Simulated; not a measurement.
# CsNbO3, a composed functional: a self-consistent calculation at fixed positions

Program: an electronic-structure code (development build), plane waves with its own PAW datasets. The cell is a known structure type with other elements put in, then strained and with its atoms displaced. It was generated, and needn't be a real material.

## Input

Lengths are in Å, energies in eV and positions fractional. Keys for the starting density, mixing and convergence are left out.

```yaml
crystal:
  lattice:
    - [3.977671, 0.035645, -0.006422]
    - [0.035645, 4.088989, -0.075999]
    - [-0.006913, -0.081809, 4.472252]
  atoms:
    - { symbol: Cs, position: [0.001155, 0.020191, 0.004235] }
    - { symbol: Nb, position: [0.49927, 0.502932, 0.524509], spin: 1.0 }
    - { symbol: O, position: [0.499071, 0.481542, 0.957369] }
    - { symbol: O, position: [0.478269, 0.996586, 0.478001] }
    - { symbol: O, position: [0.985277, 0.505296, 0.479065] }
kpoints:
  mp_grid: { grid: [3, 3, 2], shift: [0, 0, 0] }
magnetization:
  spin_polarized: true
scf:
  occupations: { method: methfessel_paxton, width: 0.011 }
hamiltonian:
  pseudopotentials: { kind: paw }
  xc: { exchange: pbe, correlation: pbe, exx: { coeff: 0.305 } }
basis:
  ecutwfc: 420
```

## Result

The hybrid ran on the mesh above. Its free energy and density were then corrected to a 5×5×4 mesh, by adding the change that a PBE run showed between the two meshes.

- Free energy: -11935.4846 eV per cell, -2387.0969 eV per atom (its zero depends on the PAW datasets)
- Valence electrons: 40
- k-points at the start of the run: 10
- Spin: collinear, with every site's spin moment under 0.01 μB

Electrons near each atom are the smooth valence density's integral over a sphere (radii in Å: Cs 1.40, Nb 1.40, O 0.95). The spheres may overlap, only waves up to 11 Å⁻¹ are summed, and the values aren't ionic charges.

| Atom | Electrons |
|---|---|
| Cs 1 | 6.82 |
| Nb 2 | 11.54 |
| O 3 | 5.70 |
| O 4 | 5.74 |
| O 5 | 5.79 |

Long-wave Fourier components of the smooth valence density, as the integral over the cell of the density times exp(-iG·r), in electrons:

| h k l | d, Å | Re | Im |
|---|---|---|---|
| 0 0 1 | 4.470 | -9.00 | 1.29 |
| 0 1 0 | 4.086 | -8.79 | -0.76 |
| 1 0 0 | 3.977 | -8.74 | -0.30 |
| 0 1 -1 | 3.073 | 5.13 | 1.14 |
| 1 0 -1 | 2.975 | 4.96 | 2.46 |
| 1 0 1 | 2.967 | 4.91 | -2.14 |
| 0 1 1 | 2.962 | 5.09 | -3.57 |
| 1 1 0 | 2.876 | 4.51 | -0.90 |
| 1 -1 0 | 2.825 | 4.36 | -1.08 |
| 1 1 -1 | 2.450 | 8.20 | -1.70 |
| 1 -1 1 | 2.414 | 7.79 | 3.40 |
| 1 1 1 | 2.388 | 7.45 | 3.88 |
| 1 -1 -1 | 2.363 | 7.59 | -2.16 |
| 0 0 2 | 2.235 | 15.2 | 2.29 |

This state isn't known to be the ground state.
